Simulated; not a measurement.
# Na4O8Co2Ge2, r2SCAN: a self-consistent calculation at fixed positions

Program: an electronic-structure code (development build), plane waves with its own PAW datasets. The cell matches entry 1530341 of the Crystallography Open Database, at 1.033 times its volume per atom.

## Input

Lengths are in Å, energies in eV and positions fractional. Keys for the starting density, mixing and convergence are left out.

```yaml
crystal:
  lattice:
    - [5.382619, 0.0, 0.0]
    - [-0.001031, 7.251726, 0.0]
    - [0.0, 0.0, 5.663627]
  atoms:
    - { symbol: Na, position: [0.4842, 0.2504, 0.3212] }
    - { symbol: Na, position: [0.9842, 0.7504, 0.6788] }
    - { symbol: O, position: [0.9246, 0.2229, 0.3818] }
    - { symbol: O, position: [0.4246, 0.7229, 0.6182] }
    - { symbol: O, position: [0.4215, 0.5471, 0.1547] }
    - { symbol: O, position: [0.9215, 0.0471, 0.8453] }
    - { symbol: O, position: [0.3664, 0.9518, 0.2047] }
    - { symbol: O, position: [0.8664, 0.4518, 0.7953] }
    - { symbol: Na, position: [0.9967, 0.4862, 0.1804] }
    - { symbol: Na, position: [0.4967, 0.9862, 0.8196] }
    - { symbol: Co, position: [0.0, 0.0, 0.1855] }
    - { symbol: Co, position: [0.5, 0.5, 0.8145] }
    - { symbol: O, position: [0.8346, 0.7733, 0.2925] }
    - { symbol: O, position: [0.3346, 0.2733, 0.7075] }
    - { symbol: Ge, position: [0.0061, 0.2451, 0.6845] }
    - { symbol: Ge, position: [0.5061, 0.7451, 0.3155] }
kpoints:
  mp_grid: { grid: [4, 3, 3], shift: [0.0, 0.5, 0.5] }
magnetization:
  spin_polarized: false
scf:
  occupations: { method: fermi_dirac }
  lower_state_search: "off"
hamiltonian:
  pseudopotentials: { kind: paw }
  xc: r2scan
basis:
  ecutwfc: 500
```

## Result

- Free energy: -29373.5500 eV per cell, -1835.8469 eV per atom (its zero depends on the PAW datasets)
- Energy extrapolated to zero smearing: -29373.2739 eV per cell
- Valence electrons: 146
- k-points at the start of the run: 14
- Spin: not polarised

Electrons near each atom are the smooth valence density's integral over a sphere (radii in Å: Na 1.40, O 0.95, Co 1.39, Ge 1.40). The spheres may overlap, only waves up to 11 Å⁻¹ are summed, and the values aren't ionic charges.

| Atom | Electrons |
|---|---|
| Na 1 | 8.35 |
| Na 2 | 8.35 |
| O 3 | 5.75 |
| O 4 | 5.75 |
| O 5 | 5.75 |
| O 6 | 5.75 |
| O 7 | 5.73 |
| O 8 | 5.73 |
| Na 9 | 8.42 |
| Na 10 | 8.42 |
| Co 11 | 16.63 |
| Co 12 | 16.63 |
| O 13 | 5.75 |
| O 14 | 5.75 |
| Ge 15 | 14.75 |
| Ge 16 | 14.75 |

Long-wave Fourier components of the smooth valence density, as its integral over the cell times exp(-iG·r), in electrons:

| h k l | d, Å | Re | Im |
|---|---|---|---|
| 0 0 1 | 5.664 | 0.41 | 0.00 |
| 0 1 1 | 4.464 | 14.6 | -16.3 |
| 0 1 -1 | 4.464 | -14.6 | 16.3 |
| 1 -1 0 | 4.322 | 21.8 | 16.5 |
| 1 1 0 | 4.322 | 16.2 | -18.5 |
| 1 0 1 | 3.902 | 0.07 | -3.20 |
| 1 0 -1 | 3.902 | -0.07 | 3.20 |
| 0 2 0 | 3.626 | 3.74 | 0.86 |
| 1 -1 1 | 3.436 | 4.53 | -5.04 |
| 1 -1 -1 | 3.436 | 4.53 | -5.04 |
| 1 1 1 | 3.436 | 7.11 | 4.07 |
| 1 1 -1 | 3.436 | 7.11 | 4.07 |
| 0 2 1 | 3.054 | 44.2 | 1.53 |
| 0 2 -1 | 3.054 | 44.2 | 1.53 |

This state isn't known to be the ground state.
